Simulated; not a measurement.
# I2In2O4H8, r2SCAN: a self-consistent calculation at fixed positions

Program: an electronic-structure code (development build), plane waves with its own PAW datasets. The cell is a known structure type with other elements put in, at an estimated volume. It was generated, and needn't be a real material.

## Input

Lengths are in Å, energies in eV and positions fractional. Keys for the starting density, mixing and convergence are left out.

```yaml
crystal:
  lattice:
    - [6.019703, 0.0, 0.0]
    - [-2.996683, 6.518259, 0.0]
    - [-1.04936, -3.124645, 6.391965]
  atoms:
    - { symbol: I, position: [0.13488, 0.877, 0.22314] }
    - { symbol: I, position: [0.86512, 0.123, 0.77686] }
    - { symbol: In, position: [0.81825, 0.64198, 0.48136] }
    - { symbol: In, position: [0.18175, 0.35802, 0.51864] }
    - { symbol: O, position: [0.38251, 0.51221, 0.2879] }
    - { symbol: O, position: [0.61749, 0.48779, 0.7121] }
    - { symbol: O, position: [0.21524, 0.7204, 0.71123] }
    - { symbol: O, position: [0.78476, 0.2796, 0.28877] }
    - { symbol: H, position: [0.382028, 0.848174, 0.733314] }
    - { symbol: H, position: [0.617972, 0.151826, 0.266686] }
    - { symbol: H, position: [0.210063, 0.74433, 0.852573] }
    - { symbol: H, position: [0.789937, 0.25567, 0.147427] }
    - { symbol: H, position: [0.274529, 0.378016, 0.152909] }
    - { symbol: H, position: [0.725471, 0.621984, 0.847091] }
    - { symbol: H, position: [0.34703, 0.632456, 0.283509] }
    - { symbol: H, position: [0.65297, 0.367544, 0.716491] }
kpoints:
  mp_grid: { grid: [4, 3, 3], shift: [0.5, 0.5, 0.5] }
magnetization:
  spin_polarized: false
scf:
  occupations: { method: fermi_dirac, width: 0.0248 }
  lower_state_search: "off"
hamiltonian:
  pseudopotentials: { kind: paw }
  xc: r2scan
basis:
  ecutwfc: 500
```

## Result

- Free energy: -28682.4184 eV per cell, -1792.6512 eV per atom (its zero depends on the PAW datasets)
- Energy extrapolated to zero smearing: -28682.4184 eV per cell
- Valence electrons: 92
- k-points at the start of the run: 18
- Spin: not polarised

Electrons near each atom are the smooth valence density's integral over a sphere (radii in Å: I 1.40, In 1.40, O 0.95, H 0.66). The spheres may overlap, only waves up to 11 Å⁻¹ are summed, and the values aren't ionic charges.

| Atom | Electrons |
|---|---|
| I 1 | 15.13 |
| I 2 | 15.13 |
| In 3 | 11.44 |
| In 4 | 11.44 |
| O 5 | 6.02 |
| O 6 | 6.02 |
| O 7 | 6.02 |
| O 8 | 6.02 |
| H 9 | 1.01 |
| H 10 | 1.01 |
| H 11 | 1.01 |
| H 12 | 1.01 |
| H 13 | 1.01 |
| H 14 | 1.01 |
| H 15 | 1.01 |
| H 16 | 1.01 |

Long-wave Fourier components of the smooth valence density, as its integral over the cell times exp(-iG·r), in electrons:

| h k l | d, Å | Re | Im |
|---|---|---|---|
| 0 0 1 | 6.392 | -21.3 | 0.00 |
| 0 1 0 | 5.856 | -7.27 | 0.00 |
| 0 1 -1 | 5.757 | 9.61 | 0.00 |
| 1 -1 0 | 5.452 | 2.66 | 0.00 |
| 1 0 0 | 5.157 | 19.9 | 0.00 |
| 1 0 -1 | 4.887 | 11.4 | 0.00 |
| 1 -1 1 | 4.269 | -25.9 | 0.00 |
| 1 -1 -1 | 4.037 | 9.46 | 0.00 |
| 0 1 1 | 3.601 | 23.3 | 0.00 |
| 0 1 -2 | 3.533 | -19.8 | 0.00 |
| 1 1 -1 | 3.521 | 14.8 | 0.00 |
| 1 0 1 | 3.486 | -15.4 | 0.00 |
| 1 -2 1 | 3.415 | -19.8 | 0.00 |
| 1 -2 0 | 3.371 | -38.1 | 0.00 |

This state isn't known to be the ground state.
